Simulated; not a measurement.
# RuCd2, PBE: a self-consistent calculation at fixed positions

Program: an electronic-structure code (development build), plane waves with its own PAW datasets. The cell is a known structure type with other elements put in, then strained and with its atoms displaced. It was generated, and needn't be a real material.

## Input

Lengths are in Å, energies in eV and positions fractional. Keys for the starting density, mixing and convergence are left out.

```yaml
crystal:
  lattice:
    - [3.628241, -0.002472, 0.002138]
    - [-1.816261, 3.13511, -0.010927]
    - [0.003528, -0.01878, 5.978439]
  atoms:
    - { symbol: Ru, position: [0.980584, 0.960302, 0.966544] }
    - { symbol: Cd, position: [0.353272, 0.620289, 0.262302] }
    - { symbol: Cd, position: [0.639452, 0.308083, 0.719604] }
kpoints:
  mp_grid: { grid: [6, 6, 3], shift: [0.0, 0.5, 0.5] }
magnetization:
  spin_polarized: false
scf:
  occupations: { method: fermi_dirac }
  lower_state_search: "off"
hamiltonian:
  pseudopotentials: { kind: paw }
  xc: pbe
basis:
  ecutwfc: 420
```

## Result

- Free energy: -22385.0191 eV per cell, -7461.6730 eV per atom (its zero depends on the PAW datasets)
- Energy extrapolated to zero smearing: -22384.9556 eV per cell
- Valence electrons: 56
- k-points at the start of the run: 54
- Spin: not polarised

Electrons near each atom are the smooth valence density's integral over a sphere (radii in Å: Ru 1.40, Cd 1.40). The spheres may overlap, only waves up to 11 Å⁻¹ are summed, and the values aren't ionic charges.

| Atom | Electrons |
|---|---|
| Ru 1 | 15.06 |
| Cd 2 | 18.73 |
| Cd 3 | 18.91 |

Long-wave Fourier components of the smooth valence density, as its integral over the cell times exp(-iG·r), in electrons:

| h k l | d, Å | Re | Im |
|---|---|---|---|
| 0 0 1 | 5.978 | 8.98 | 2.66 |
| 1 -1 0 | 3.142 | 1.76 | 0.42 |
| 1 0 0 | 3.138 | -7.22 | 0.84 |
| 0 1 0 | 3.134 | -5.24 | -0.94 |
| 0 0 2 | 2.989 | -17.0 | 0.97 |
| 1 -1 1 | 2.786 | 33.7 | -2.89 |
| 0 1 -1 | 2.783 | -9.85 | -2.85 |
| 1 0 -1 | 2.781 | 30.7 | -1.54 |
| 1 -1 -1 | 2.776 | -13.8 | 2.91 |
| 1 0 1 | 2.776 | -9.10 | 1.53 |
| 0 1 1 | 2.768 | 29.8 | 10.3 |
| 1 -1 2 | 2.170 | 7.15 | 1.82 |
| 0 1 -2 | 2.170 | 21.8 | 0.57 |
| 1 0 -2 | 2.167 | 14.2 | -2.65 |

This state isn't known to be the ground state.
